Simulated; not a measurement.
# NbSi, r2SCAN: a self-consistent calculation at fixed positions

Program: an electronic-structure code (development build), plane waves with its own PAW datasets. The cell is a known structure type with other elements put in, at an estimated volume. It was generated, and needn't be a real material.

## Input

Lengths are in Å, energies in eV and positions fractional. Keys for the starting density, mixing and convergence are left out.

```yaml
crystal:
  lattice:
    - [0.0, 3.490256, 0.0]
    - [3.490256, 0.0, 0.0]
    - [1.745128, 1.745128, -2.739593]
  atoms:
    - { symbol: Nb, position: [0.414, 0.414, 0.172] }
    - { symbol: Si, position: [0.0, 0.0, 0.0] }
kpoints:
  mp_grid: { grid: [6, 6, 7], shift: [0.0, 0.0, 0.0] }
magnetization:
  spin_polarized: false
scf:
  occupations: { method: tetrahedron }
  lower_state_search: "off"
hamiltonian:
  pseudopotentials: { kind: paw }
  xc: r2scan
basis:
  ecutwfc: 500
```

## Result

- Free energy: -5202.2316 eV per cell, -2601.1158 eV per atom (its zero depends on the PAW datasets)
- Valence electrons: 17
- k-points at the start of the run: 76
- Spin: not polarised

Electrons near each atom are the smooth valence density's integral over a sphere (radii in Å: Nb 1.40, Si 1.40). The spheres may overlap, only waves up to 11 Å⁻¹ are summed, and the values aren't ionic charges.

| Atom | Electrons |
|---|---|
| Nb 1 | 11.61 |
| Si 2 | 4.02 |

Long-wave Fourier components of the smooth valence density, as its integral over the cell times exp(-iG·r), in electrons:

| h k l | d, Å | Re | Im |
|---|---|---|---|
| 0 1 0 | 2.944 | -4.61 | -3.46 |
| 0 1 1 | 2.944 | -4.61 | 3.45 |
| 1 0 0 | 2.944 | -4.61 | -3.46 |
| 1 0 1 | 2.944 | -4.61 | 3.45 |
| 0 0 1 | 2.740 | 3.69 | -5.37 |
| 1 1 1 | 2.468 | 5.74 | 0.00 |
| 1 -1 0 | 2.468 | 5.74 | 0.00 |
| 1 1 0 | 1.834 | 1.34 | 2.69 |
| 1 1 2 | 1.834 | 1.34 | -2.68 |
| 1 -1 1 | 1.834 | 1.34 | -2.69 |
| 1 -1 -1 | 1.834 | 1.34 | 2.69 |
| 0 2 1 | 1.745 | 2.62 | 0.00 |
| 2 0 1 | 1.745 | 2.62 | 0.00 |
| 0 1 2 | 1.618 | -0.14 | 2.32 |

This state isn't known to be the ground state.
